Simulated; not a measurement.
# B4Ni4, PBE: a self-consistent calculation at fixed positions

Program: an electronic-structure code (development build), plane waves with its own PAW datasets. The cell is a known structure type with other elements put in, at an estimated volume. It was generated, and needn't be a real material.

## Input

Lengths are in Å, energies in eV and positions fractional. Keys for the starting density, mixing and convergence are left out.

```yaml
crystal:
  lattice:
    - [3.965193, 0.0, 0.0]
    - [0.0, 3.965193, 0.0]
    - [0.0, 0.0, 3.965193]
  atoms:
    - { symbol: B, position: [0.84, 0.84, 0.84] }
    - { symbol: B, position: [0.66, 0.16, 0.34] }
    - { symbol: B, position: [0.34, 0.66, 0.16] }
    - { symbol: B, position: [0.16, 0.34, 0.66] }
    - { symbol: Ni, position: [0.14, 0.14, 0.14] }
    - { symbol: Ni, position: [0.36, 0.86, 0.64] }
    - { symbol: Ni, position: [0.64, 0.36, 0.86] }
    - { symbol: Ni, position: [0.86, 0.64, 0.36] }
kpoints:
  mp_grid: { grid: [5, 5, 5], shift: [0.0, 0.0, 0.0] }
magnetization:
  spin_polarized: false
scf:
  occupations: { method: fermi_dirac }
  lower_state_search: "off"
hamiltonian:
  pseudopotentials: { kind: paw }
  xc: pbe
basis:
  ecutwfc: 420
```

## Result

- Free energy: -23982.8178 eV per cell, -2997.8522 eV per atom (its zero depends on the PAW datasets)
- Energy extrapolated to zero smearing: -23982.7847 eV per cell
- Valence electrons: 84
- k-points at the start of the run: 11
- Spin: not polarised

Electrons near each atom are the smooth valence density's integral over a sphere (radii in Å: B 1.15, Ni 1.38). The spheres may overlap, only waves up to 11 Å⁻¹ are summed, and the values aren't ionic charges.

| Atom | Electrons |
|---|---|
| B 1 | 2.95 |
| B 2 | 2.95 |
| B 3 | 2.95 |
| B 4 | 2.95 |
| Ni 5 | 18.79 |
| Ni 6 | 18.79 |
| Ni 7 | 18.79 |
| Ni 8 | 18.79 |

Long-wave Fourier components of the smooth valence density, as the integral over the cell of the density times exp(-iG·r), in electrons:

| h k l | d, Å | Re | Im |
|---|---|---|---|
| 0 1 1 | 2.804 | 0.00 | -23.7 |
| 0 1 -1 | 2.804 | 0.00 | -23.7 |
| 1 0 1 | 2.804 | 0.00 | -23.7 |
| 1 0 -1 | 2.804 | 0.00 | 23.7 |
| 1 1 0 | 2.804 | 0.00 | -23.7 |
| 1 -1 0 | 2.804 | 0.00 | -23.7 |
| 1 1 1 | 2.289 | 12.5 | 19.3 |
| 1 1 -1 | 2.289 | 12.5 | -19.3 |
| 1 -1 1 | 2.289 | 12.5 | -19.3 |
| 1 -1 -1 | 2.289 | 12.5 | 19.3 |
| 0 0 2 | 1.983 | -8.52 | 0.00 |
| 0 2 0 | 1.983 | -8.52 | 0.00 |
| 2 0 0 | 1.983 | -8.52 | 0.00 |
| 0 1 2 | 1.773 | 0.00 | -23.0 |

This state isn't known to be the ground state. Spin polarisation was switched off, and a magnetic state may lie much lower.
